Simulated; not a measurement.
# Pb2AuBiCl2O4, r2SCAN: a self-consistent calculation at fixed positions

Program: an electronic-structure code (development build), plane waves with its own PAW datasets. The cell is a crystal's, with a point defect. It was generated, and needn't be a real material.

## Input

Lengths are in Å, energies in eV and positions fractional. Keys for the starting density, mixing and convergence are left out.

```yaml
crystal:
  lattice:
    - [-5.292043, 0.005865, 0.004147]
    - [0.005811, -5.277181, -0.015859]
    - [2.641443, 0.014739, 5.841521]
  atoms:
    - { symbol: Pb, position: [0.388023, 0.748622, 0.776907] }
    - { symbol: Pb, position: [0.609732, 0.253062, 0.219868] }
    - { symbol: Au, position: [0.082659, 0.764163, 0.192351] }
    - { symbol: Bi, position: [0.921087, 0.235126, 0.836149] }
    - { symbol: Cl, position: [0.745298, 0.740551, 0.500357] }
    - { symbol: Cl, position: [0.259276, 0.245607, 0.50498] }
    - { symbol: O, position: [0.744975, 0.99782, 0.994627] }
    - { symbol: O, position: [0.2546, 0.48806, 0.007268] }
    - { symbol: O, position: [0.244483, 0.019391, 0.000462] }
    - { symbol: O, position: [0.745056, 0.507495, 0.987044] }
kpoints:
  mp_grid: { grid: [4, 4, 3], shift: [0.5, 0.5, 0.0] }
magnetization:
  spin_polarized: false
scf:
  occupations: { method: cold, width: 0.2469 }
  lower_state_search: "off"
hamiltonian:
  pseudopotentials: { kind: paw }
  xc: r2scan
total_charge: -2
basis:
  ecutwfc: 500
```

## Result

- Free energy: -53832.8377 eV per cell, -5383.2838 eV per atom (its zero depends on the PAW datasets)
- Energy extrapolated to zero smearing: -53832.8377 eV per cell
- Valence electrons: 102
- k-points at the start of the run: 24
- Spin: not polarised

Electrons near each atom are the smooth valence density's integral over a sphere (radii in Å: Pb 1.40, Au 1.40, Bi 1.40, Cl 1.28, O 0.95). The spheres may overlap, only waves up to 11 Å⁻¹ are summed, and the values aren't ionic charges.

| Atom | Electrons |
|---|---|
| Pb 1 | 12.15 |
| Pb 2 | 12.20 |
| Au 3 | 18.06 |
| Bi 4 | 13.33 |
| Cl 5 | 6.34 |
| Cl 6 | 6.34 |
| O 7 | 5.86 |
| O 8 | 5.81 |
| O 9 | 5.88 |
| O 10 | 5.81 |

Long-wave Fourier components of the smooth valence density, as its integral over the cell times exp(-iG·r), in electrons:

| h k l | d, Å | Re | Im |
|---|---|---|---|
| 0 0 1 | 5.843 | 26.8 | -4.43 |
| 0 1 0 | 5.277 | 1.98 | 3.60 |
| 1 0 0 | 4.824 | 6.42 | -2.51 |
| 1 0 -1 | 4.818 | 6.33 | 4.24 |
| 0 1 -1 | 3.928 | -2.43 | -0.57 |
| 0 1 1 | 3.905 | 4.38 | -1.22 |
| 1 -1 0 | 3.568 | -10.2 | -4.42 |
| 1 1 -1 | 3.559 | -15.4 | 3.32 |
| 1 -1 -1 | 3.557 | 18.8 | -1.73 |
| 1 1 0 | 3.552 | 14.7 | 3.21 |
| 1 0 1 | 3.140 | 5.58 | -3.88 |
| 1 0 -2 | 3.135 | 4.98 | 3.23 |
| 0 0 2 | 2.922 | -1.46 | -0.74 |
| 1 -1 1 | 2.705 | -33.6 | 1.80 |

This state isn't known to be the ground state.
